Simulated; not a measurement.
# RhLiSb2, HSE06: a self-consistent calculation at fixed positions

Program: an electronic-structure code (development build), plane waves with its own PAW datasets. The cell is a known structure type with other elements put in, at an estimated volume. It was generated, and needn't be a real material.

## Input

Lengths are in Å, energies in eV and positions fractional. Keys for the starting density, mixing and convergence are left out.

```yaml
crystal:
  lattice:
    - [3.85108249, 0.0, 0.0]
    - [-1.92554175, 3.33513946, 0.0]
    - [-1.92554175, 1.11171282, 6.07842456]
  atoms:
    - { symbol: Rh, position: [0.0, 0.0, 0.0] }
    - { symbol: Li, position: [0.5, 0.5, 0.5] }
    - { symbol: Sb, position: [0.25, 0.75, 0.75] }
    - { symbol: Sb, position: [0.75, 0.25, 0.25] }
kpoints:
  mp_grid: { grid: [3, 3, 2], shift: [0, 0, 0] }
magnetization:
  spin_polarized: false
scf:
  occupations: { method: fermi_dirac }
hamiltonian:
  pseudopotentials: { kind: paw }
  xc: hse06
basis:
  ecutwfc: 420
```

## Result

The hybrid ran on the mesh above. Its free energy and density were then corrected to a 6×6×3 mesh, by adding the change that a PBE run showed between the two meshes.

- Free energy: -19588.0381 eV per cell, -4897.0095 eV per atom (its zero depends on the PAW datasets)
- Valence electrons: 50
- k-points at the start of the run: 8
- Spin: not polarised

Electrons near each atom are the smooth valence density's integral over a sphere (radii in Å: Rh 1.40, Li 1.40, Sb 1.40). The spheres may overlap, only waves up to 11 Å⁻¹ are summed, and the values aren't ionic charges.

| Atom | Electrons |
|---|---|
| Rh 1 | 16.41 |
| Li 2 | 2.98 |
| Sb 3 | 13.15 |
| Sb 4 | 13.15 |

Long-wave Fourier components of the smooth valence density, as its integral over the cell times exp(-iG·r), in electrons:

| h k l | d, Å | Re | Im |
|---|---|---|---|
| 0 0 1 | 6.078 | 12.6 | 0.00 |
| 0 1 0 | 3.281 | 9.65 | 0.00 |
| 1 0 0 | 3.281 | 9.65 | 0.00 |
| 1 -1 -1 | 3.281 | 9.66 | 0.00 |
| 0 1 1 | 3.132 | -5.34 | 0.00 |
| 1 0 -1 | 3.132 | -5.34 | 0.00 |
| 1 -1 0 | 3.132 | -5.34 | 0.00 |
| 0 0 2 | 3.039 | -5.11 | 0.00 |
| 0 1 -1 | 2.692 | 27.4 | 0.00 |
| 1 0 1 | 2.692 | 27.4 | 0.00 |
| 1 -1 -2 | 2.692 | 27.4 | 0.00 |
| 0 1 2 | 2.461 | 7.22 | 0.00 |
| 1 0 -2 | 2.461 | 7.22 | 0.00 |
| 1 -1 1 | 2.461 | 7.23 | 0.00 |

This state isn't known to be the ground state.
